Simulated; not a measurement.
# NC2H5, a composed functional: a self-consistent calculation at fixed positions

Program: an electronic-structure code (development build), plane waves with its own PAW datasets. The system is an isolated atom, molecule or cluster in a periodic box.

## Input

Lengths are in Å, energies in eV and positions fractional. Keys for the starting density, mixing and convergence are left out.

```yaml
crystal:
  lattice:
    - [11.949917, 0.0, 0.0]
    - [0.0, 13.284298, 0.0]
    - [0.0, 0.0, 12.783756]
  atoms:
    - { symbol: "N", position: [0.419912727, 0.435718034, 0.50689309], spin: -1.0 }
    - { symbol: C, position: [0.503701687, 0.511002346, 0.461669821] }
    - { symbol: C, position: [0.507803259, 0.591727452, 0.542247734], spin: 1.0 }
    - { symbol: H, position: [0.4682857, 0.375985632, 0.530302689] }
    - { symbol: H, position: [0.46252083, 0.540240201, 0.391998368] }
    - { symbol: H, position: [0.580087273, 0.476349691, 0.446699821] }
    - { symbol: H, position: [0.435931869, 0.624014368, 0.561350796] }
    - { symbol: H, position: [0.555729165, 0.566463854, 0.608001632] }
kpoints:
  mp_grid: { grid: [1, 1, 1], shift: [0.0, 0.0, 0.0] }
magnetization:
  spin_polarized: true
scf:
  occupations: { method: fermi_dirac }
hamiltonian:
  pseudopotentials: { kind: paw }
  xc: { exchange: { slater: 0.83, pbe: 0.17 }, correlation: lyp }
basis:
  ecutwfc: 420
```

## Result

- Free energy: -922.1148 eV per cell, -115.2644 eV per atom (its zero depends on the PAW datasets)
- Energy extrapolated to zero smearing: -922.1143 eV per cell
- Valence electrons: 18
- k-points at the start of the run: 1
- Spin: collinear
- Total spin moment of the cell: about 0.0 μB

Electrons near each atom are the smooth valence density's integral over a sphere (radii in Å: N 1.02, C 1.06, H 0.66). The spheres may overlap, only waves up to 11 Å⁻¹ are summed, and the values aren't ionic charges. The spin moments are the program's own, from other spheres that don't overlap.

| Atom | Electrons | Spin moment, μB |
|---|---|---|
| N 1 | 4.90 | -0.13 |
| C 2 | 4.71 | 0.00 |
| C 3 | 4.35 | 0.07 |
| H 4 | 0.94 | 0.00 |
| H 5 | 0.87 | 0.00 |
| H 6 | 0.93 | 0.00 |
| H 7 | 0.99 | 0.00 |
| H 8 | 0.88 | 0.00 |

Long-wave Fourier components of the smooth valence density, as its integral over the cell times exp(-iG·r), in electrons:

| h k l | d, Å | Re | Im |
|---|---|---|---|
| 0 1 0 | 13.284 | -15.9 | 0.92 |
| 0 0 1 | 12.784 | -16.7 | 0.53 |
| 1 0 0 | 11.950 | -16.4 | -2.22 |
| 0 1 1 | 9.211 | 14.1 | -0.83 |
| 0 1 -1 | 9.211 | 15.3 | -0.48 |
| 1 1 0 | 8.884 | 13.5 | 0.80 |
| 1 -1 0 | 8.884 | 15.5 | 2.98 |
| 1 0 1 | 8.730 | 15.3 | 1.71 |
| 1 0 -1 | 8.730 | 15.1 | 2.65 |
| 1 1 1 | 7.295 | -11.9 | -1.02 |
| 1 1 -1 | 7.295 | -13.0 | -1.03 |
| 1 -1 1 | 7.295 | -15.0 | -2.43 |
| 1 -1 -1 | 7.295 | -13.7 | -2.96 |
| 0 2 0 | 6.642 | 10.6 | -1.19 |

This state isn't known to be the ground state.
